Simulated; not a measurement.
# Sn2Lu2Ag2, PBE with spin-orbit coupling: a self-consistent calculation at fixed positions

Program: an electronic-structure code (development build), plane waves with its own PAW datasets. The cell is strained, with displaced atoms. It was generated, and needn't be a real material.

## Input

Lengths are in Å, energies in eV and positions fractional. Keys for the starting density, mixing and convergence are left out.

```yaml
crystal:
  lattice:
    - [4.625048, -0.030646, 0.017901]
    - [-2.339064, 4.009833, 0.004232]
    - [0.027931, 0.02375, 7.122096]
  atoms:
    - { symbol: Sn, position: [0.333047, 0.669563, 0.280573] }
    - { symbol: Sn, position: [0.672748, 0.330709, 0.777251] }
    - { symbol: Lu, position: [0.000334, 0.996401, 0.998309] }
    - { symbol: Lu, position: [0.00711, 0.999506, 0.509104] }
    - { symbol: Ag, position: [0.332452, 0.667151, 0.683439] }
    - { symbol: Ag, position: [0.678102, 0.340687, 0.185709] }
kpoints:
  mp_grid: { grid: [5, 5, 3], shift: [0.5, 0.5, 0.5] }
magnetization:
  noncollinear: true
  spin_orbit: true
scf:
  occupations: { method: fermi_dirac }
hamiltonian:
  pseudopotentials: { kind: paw_fr }
  xc: pbe
basis:
  ecutwfc: 420
```

## Result

- Free energy: -56740.5386 eV per cell, -9456.7564 eV per atom (its zero depends on the PAW datasets)
- Energy extrapolated to zero smearing: -56740.5182 eV per cell
- Valence electrons: 116
- k-points at the start of the run: 38
- Spin: spinor wavefunctions, with every site's spin moment under 0.01 μB

Electrons near each atom are the smooth valence density's integral over a sphere (radii in Å: Sn 1.40, Lu 1.40, Ag 1.40). The spheres may overlap, only waves up to 11 Å⁻¹ are summed, and the values aren't ionic charges.

| Atom | Electrons |
|---|---|
| Sn 1 | 12.45 |
| Sn 2 | 12.48 |
| Lu 3 | 22.85 |
| Lu 4 | 22.87 |
| Ag 5 | 18.29 |
| Ag 6 | 18.26 |

Long-wave Fourier components of the smooth valence density, as the integral over the cell of the density times exp(-iG·r), in electrons:

| h k l | d, Å | Re | Im |
|---|---|---|---|
| 0 0 1 | 7.122 | -0.45 | 1.50 |
| 1 -1 0 | 4.026 | 13.4 | -1.12 |
| 0 1 0 | 3.994 | 14.2 | 0.90 |
| 1 0 0 | 3.979 | 15.8 | -0.28 |
| 0 0 2 | 3.561 | 0.71 | -15.7 |
| 1 -1 1 | 3.510 | -6.36 | -10.8 |
| 1 -1 -1 | 3.499 | 6.56 | -13.2 |
| 0 1 1 | 3.494 | -5.98 | -10.3 |
| 1 0 1 | 3.489 | 7.32 | 14.4 |
| 0 1 -1 | 3.474 | 5.91 | -13.9 |
| 1 0 -1 | 3.459 | -6.12 | 12.7 |
| 1 -1 2 | 2.672 | 46.9 | 3.34 |
| 1 0 2 | 2.667 | 45.7 | 2.40 |
| 0 1 2 | 2.667 | 46.5 | 5.18 |

This state isn't known to be the ground state.
